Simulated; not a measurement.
# PbPd2Y, r2SCAN: a self-consistent calculation at fixed positions

Program: an electronic-structure code (development build), plane waves with its own PAW datasets. The cell matches entry 1523932 of the Crystallography Open Database, at 0.983 times its volume per atom.

## Input

Lengths are in Å, energies in eV and positions fractional. Keys for the starting density, mixing and convergence are left out.

```yaml
crystal:
  lattice:
    - [0.0, 3.36979454, 3.36979454]
    - [3.36979454, 0.0, 3.36979454]
    - [3.36979454, 3.36979454, 0.0]
  atoms:
    - { symbol: Pb, position: [0.0, 0.0, 0.0] }
    - { symbol: Pd, position: [0.25, 0.25, 0.25] }
    - { symbol: Pd, position: [0.75, 0.75, 0.75] }
    - { symbol: "Y", position: [0.5, 0.5, 0.5] }
kpoints:
  mp_grid: { grid: [5, 5, 5], shift: [0.0, 0.0, 0.0] }
magnetization:
  spin_polarized: false
scf:
  occupations: { method: fermi_dirac }
  lower_state_search: "off"
hamiltonian:
  pseudopotentials: { kind: paw }
  xc: r2scan
basis:
  ecutwfc: 500
```

## Result

- Free energy: -29755.0286 eV per cell, -7438.7572 eV per atom (its zero depends on the PAW datasets)
- Energy extrapolated to zero smearing: -29754.9995 eV per cell
- Valence electrons: 61
- k-points at the start of the run: 10
- Spin: not polarised

Electrons near each atom are the smooth valence density's integral over a sphere (radii in Å: Pb 1.40, Pd 1.40, Y 1.40). The spheres may overlap, only waves up to 11 Å⁻¹ are summed, and the values aren't ionic charges.

| Atom | Electrons |
|---|---|
| Pb 1 | 12.20 |
| Pd 2 | 17.40 |
| Pd 3 | 17.40 |
| Y 4 | 8.94 |

Long-wave Fourier components of the smooth valence density, as its integral over the cell times exp(-iG·r), in electrons:

| h k l | d, Å | Re | Im |
|---|---|---|---|
| 0 1 0 | 3.891 | 2.67 | 0.00 |
| 1 0 0 | 3.891 | 2.67 | 0.00 |
| 1 1 1 | 3.891 | 2.67 | 0.00 |
| 0 0 1 | 3.891 | 2.67 | 0.00 |
| 0 1 1 | 3.370 | -11.2 | 0.00 |
| 1 0 1 | 3.370 | -11.2 | 0.00 |
| 1 1 0 | 3.370 | -11.2 | 0.00 |
| 1 -1 0 | 2.383 | 28.2 | 0.00 |
| 0 1 -1 | 2.383 | 28.2 | 0.00 |
| 1 0 -1 | 2.383 | 28.2 | 0.00 |
| 1 1 2 | 2.383 | 28.2 | 0.00 |
| 1 2 1 | 2.383 | 28.2 | 0.00 |
| 2 1 1 | 2.383 | 28.2 | 0.00 |
| 1 -1 1 | 2.032 | 1.45 | 0.00 |

This state isn't known to be the ground state.
